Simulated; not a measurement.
# Ge2Lu2Au2, a composed functional: a self-consistent calculation at fixed positions

Program: an electronic-structure code (development build), plane waves with its own PAW datasets. The cell is strained, with displaced atoms. It was generated, and needn't be a real material.

## Input

Lengths are in Å, energies in eV and positions fractional. Keys for the starting density, mixing and convergence are left out.

```yaml
crystal:
  lattice:
    - [4.25265, 0.023442, 0.04389]
    - [-2.106024, 3.768924, 0.015123]
    - [0.071326, 0.069557, 6.944558]
  atoms:
    - { symbol: Ge, position: [0.259996, 0.672071, 0.284882] }
    - { symbol: Ge, position: [0.637803, 0.304812, 0.759336] }
    - { symbol: Lu, position: [0.047699, 0.95275, 0.962346] }
    - { symbol: Lu, position: [0.917458, 0.942889, 0.536475] }
    - { symbol: Au, position: [0.329192, 0.700653, 0.692403] }
    - { symbol: Au, position: [0.613297, 0.309528, 0.210406] }
kpoints:
  mp_grid: { grid: [5, 5, 3], shift: [0.0, 0.0, 0.5] }
magnetization:
  spin_polarized: false
scf:
  occupations: { method: gaussian, width: 0.071 }
  lower_state_search: "off"
hamiltonian:
  pseudopotentials: { kind: paw }
  xc: { exchange: { b88: 0.68, rpw86: 0.32 }, correlation: pbesol }
basis:
  ecutwfc: 420
```

## Result

- Free energy: -64658.8210 eV per cell, -10776.4702 eV per atom (its zero depends on the PAW datasets)
- Energy extrapolated to zero smearing: -64658.8189 eV per cell
- Valence electrons: 116
- k-points at the start of the run: 38
- Spin: not polarised

Electrons near each atom are the smooth valence density's integral over a sphere (radii in Å: Ge 1.40, Lu 1.40, Au 1.40). The spheres may overlap, only waves up to 11 Å⁻¹ are summed, and the values aren't ionic charges.

| Atom | Electrons |
|---|---|
| Ge 1 | 13.25 |
| Ge 2 | 13.53 |
| Lu 3 | 23.11 |
| Lu 4 | 23.28 |
| Au 5 | 18.43 |
| Au 6 | 18.10 |

Long-wave Fourier components of the smooth valence density, as the integral over the cell of the density times exp(-iG·r), in electrons:

| h k l | d, Å | Re | Im |
|---|---|---|---|
| 0 0 1 | 6.942 | -3.94 | 10.2 |
| 0 1 0 | 3.780 | 18.5 | 12.1 |
| 1 0 0 | 3.723 | 10.3 | -1.77 |
| 1 -1 0 | 3.689 | 6.16 | -14.5 |
| 0 0 2 | 3.471 | -8.05 | -9.03 |
| 0 1 1 | 3.348 | -5.74 | -0.75 |
| 1 0 1 | 3.319 | 0.85 | 0.00 |
| 0 1 -1 | 3.293 | 8.30 | -20.9 |
| 1 -1 1 | 3.269 | -3.43 | -13.6 |
| 1 -1 -1 | 3.247 | 4.95 | -27.3 |
| 1 0 -1 | 3.244 | 1.19 | -10.5 |
| 0 1 2 | 2.582 | 38.5 | 13.2 |
| 1 0 2 | 2.574 | 47.5 | 11.5 |
| 1 -1 2 | 2.538 | 48.2 | 2.14 |

This state isn't known to be the ground state.
